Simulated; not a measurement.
# Hg4S2O8, a composed functional: a self-consistent calculation at fixed positions

Program: an electronic-structure code (development build), plane waves with its own PAW datasets. The cell matches entry 2239823 of the Crystallography Open Database, at 0.995 times its volume per atom.

## Input

Lengths are in Å, energies in eV and positions fractional. Keys for the starting density, mixing and convergence are left out.

```yaml
crystal:
  lattice:
    - [6.26579303, 0.0, 0.0]
    - [0.0, 4.42102202, 0.0]
    - [-0.24682459, 0.0, 8.34088841]
  atoms:
    - { symbol: Hg, position: [0.19318, 0.05289, 0.97966] }
    - { symbol: Hg, position: [0.80682, 0.05289, 0.52034] }
    - { symbol: Hg, position: [0.80682, 0.94711, 0.02034] }
    - { symbol: Hg, position: [0.19318, 0.94711, 0.47966] }
    - { symbol: S, position: [0.5, 0.5674, 0.25] }
    - { symbol: S, position: [0.5, 0.4326, 0.75] }
    - { symbol: O, position: [0.6943, 0.3901, 0.2586] }
    - { symbol: O, position: [0.3057, 0.3901, 0.2414] }
    - { symbol: O, position: [0.3057, 0.6099, 0.7414] }
    - { symbol: O, position: [0.6943, 0.6099, 0.7586] }
    - { symbol: O, position: [0.5038, 0.772, 0.1058] }
    - { symbol: O, position: [0.4962, 0.772, 0.3942] }
    - { symbol: O, position: [0.4962, 0.228, 0.8942] }
    - { symbol: O, position: [0.5038, 0.228, 0.6058] }
kpoints:
  mp_grid: { grid: [3, 4, 2], shift: [0.5, 0.0, 0.5] }
magnetization:
  spin_polarized: false
scf:
  occupations: { method: fermi_dirac }
  lower_state_search: "off"
hamiltonian:
  pseudopotentials: { kind: paw }
  xc: { exchange: { rpw86: 0.23, slater: 0.77 }, correlation: pbe }
basis:
  ecutwfc: 420
```

## Result

- Free energy: -60296.0936 eV per cell, -4306.8638 eV per atom (its zero depends on the PAW datasets)
- Energy extrapolated to zero smearing: -60296.0936 eV per cell
- Valence electrons: 140
- k-points at the start of the run: 9
- Spin: not polarised

Electrons near each atom are the smooth valence density's integral over a sphere (radii in Å: Hg 1.40, S 1.32, O 0.95). The spheres may overlap, only waves up to 11 Å⁻¹ are summed, and the values aren't ionic charges.

| Atom | Electrons |
|---|---|
| Hg 1 | 18.53 |
| Hg 2 | 18.53 |
| Hg 3 | 18.53 |
| Hg 4 | 18.53 |
| S 5 | 10.23 |
| S 6 | 10.23 |
| O 7 | 5.90 |
| O 8 | 5.90 |
| O 9 | 5.90 |
| O 10 | 5.90 |
| O 11 | 5.87 |
| O 12 | 5.87 |
| O 13 | 5.87 |
| O 14 | 5.87 |

Long-wave Fourier components of the smooth valence density, as its integral over the cell times exp(-iG·r), in electrons:

| h k l | d, Å | Re | Im |
|---|---|---|---|
| 1 0 0 | 6.263 | -14.7 | 0.00 |
| 0 1 0 | 4.421 | 39.4 | 0.00 |
| 0 0 2 | 4.170 | 36.7 | 0.00 |
| 0 1 1 | 3.906 | 4.45 | 0.00 |
| 0 1 -1 | 3.906 | -4.45 | 0.00 |
| 1 1 0 | 3.612 | 26.9 | 0.00 |
| 1 -1 0 | 3.612 | 26.9 | 0.00 |
| 1 0 -2 | 3.520 | 15.3 | 0.00 |
| 1 0 2 | 3.425 | 37.8 | 0.00 |
| 1 1 -1 | 3.335 | -8.51 | 0.00 |
| 1 -1 -1 | 3.335 | 8.51 | 0.00 |
| 1 1 1 | 3.294 | -25.7 | 0.00 |
| 1 -1 1 | 3.294 | 25.7 | 0.00 |
| 2 0 0 | 3.131 | -29.5 | 0.00 |

This state isn't known to be the ground state.
